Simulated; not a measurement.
# Ca4Tl4, r2SCAN: a self-consistent calculation at fixed positions

Program: an electronic-structure code (development build), plane waves with its own PAW datasets. The cell is strained, with displaced atoms. It was generated, and needn't be a real material.

## Input

Lengths are in Å, energies in eV and positions fractional. Keys for the starting density, mixing and convergence are left out.

```yaml
crystal:
  lattice:
    - [3.861686, -0.13393, -3.898074]
    - [-0.226308, 7.904906, 0.041553]
    - [3.986724, -0.092378, 4.023111]
  atoms:
    - { symbol: Ca, position: [0.086633, 0.019666, 0.968077] }
    - { symbol: Ca, position: [0.997991, 0.496621, 0.992827] }
    - { symbol: Ca, position: [0.5184, 0.990002, 0.492134] }
    - { symbol: Ca, position: [0.511244, 0.523474, 0.504551] }
    - { symbol: Tl, position: [0.947256, 0.255681, 0.444272] }
    - { symbol: Tl, position: [0.001085, 0.769, 0.499665] }
    - { symbol: Tl, position: [0.518989, 0.285256, 0.969053] }
    - { symbol: Tl, position: [0.453142, 0.772824, 0.998283] }
kpoints:
  mp_grid: { grid: [4, 3, 3], shift: [0.5, 0.0, 0.0] }
magnetization:
  spin_polarized: false
scf:
  occupations: { method: fermi_dirac, width: 0.1381 }
  lower_state_search: "off"
hamiltonian:
  pseudopotentials: { kind: paw }
  xc: r2scan
basis:
  ecutwfc: 500
```

## Result

- Free energy: -53124.4282 eV per cell, -6640.5535 eV per atom (its zero depends on the PAW datasets)
- Energy extrapolated to zero smearing: -53124.3177 eV per cell
- Valence electrons: 92
- k-points at the start of the run: 18
- Spin: not polarised

Electrons near each atom are the smooth valence density's integral over a sphere (radii in Å: Ca 1.40, Tl 1.40). The spheres may overlap, only waves up to 11 Å⁻¹ are summed, and the values aren't ionic charges.

| Atom | Electrons |
|---|---|
| Ca 1 | 8.41 |
| Ca 2 | 8.37 |
| Ca 3 | 8.38 |
| Ca 4 | 8.35 |
| Tl 5 | 11.32 |
| Tl 6 | 11.34 |
| Tl 7 | 11.35 |
| Tl 8 | 11.36 |

Long-wave Fourier components of the smooth valence density, as the integral over the cell of the density times exp(-iG·r), in electrons:

| h k l | d, Å | Re | Im |
|---|---|---|---|
| 0 1 0 | 7.895 | 0.10 | 0.67 |
| 0 0 1 | 5.661 | 0.29 | 0.29 |
| 1 0 0 | 5.482 | -1.14 | -0.98 |
| 0 1 -1 | 4.675 | -0.40 | -3.14 |
| 1 -1 0 | 4.609 | -6.15 | -2.57 |
| 0 1 1 | 4.530 | -3.18 | -2.54 |
| 1 1 0 | 4.404 | 6.90 | -6.03 |
| 1 0 -1 | 3.959 | -9.68 | -5.71 |
| 0 2 0 | 3.947 | -7.58 | 6.60 |
| 1 0 1 | 3.918 | -6.55 | -11.9 |
| 1 -1 1 | 3.593 | 3.12 | -1.25 |
| 1 -1 -1 | 3.556 | -6.23 | -6.19 |
| 1 1 -1 | 3.522 | 2.52 | -5.22 |
| 1 1 1 | 3.432 | -3.77 | -3.29 |

This state isn't known to be the ground state.
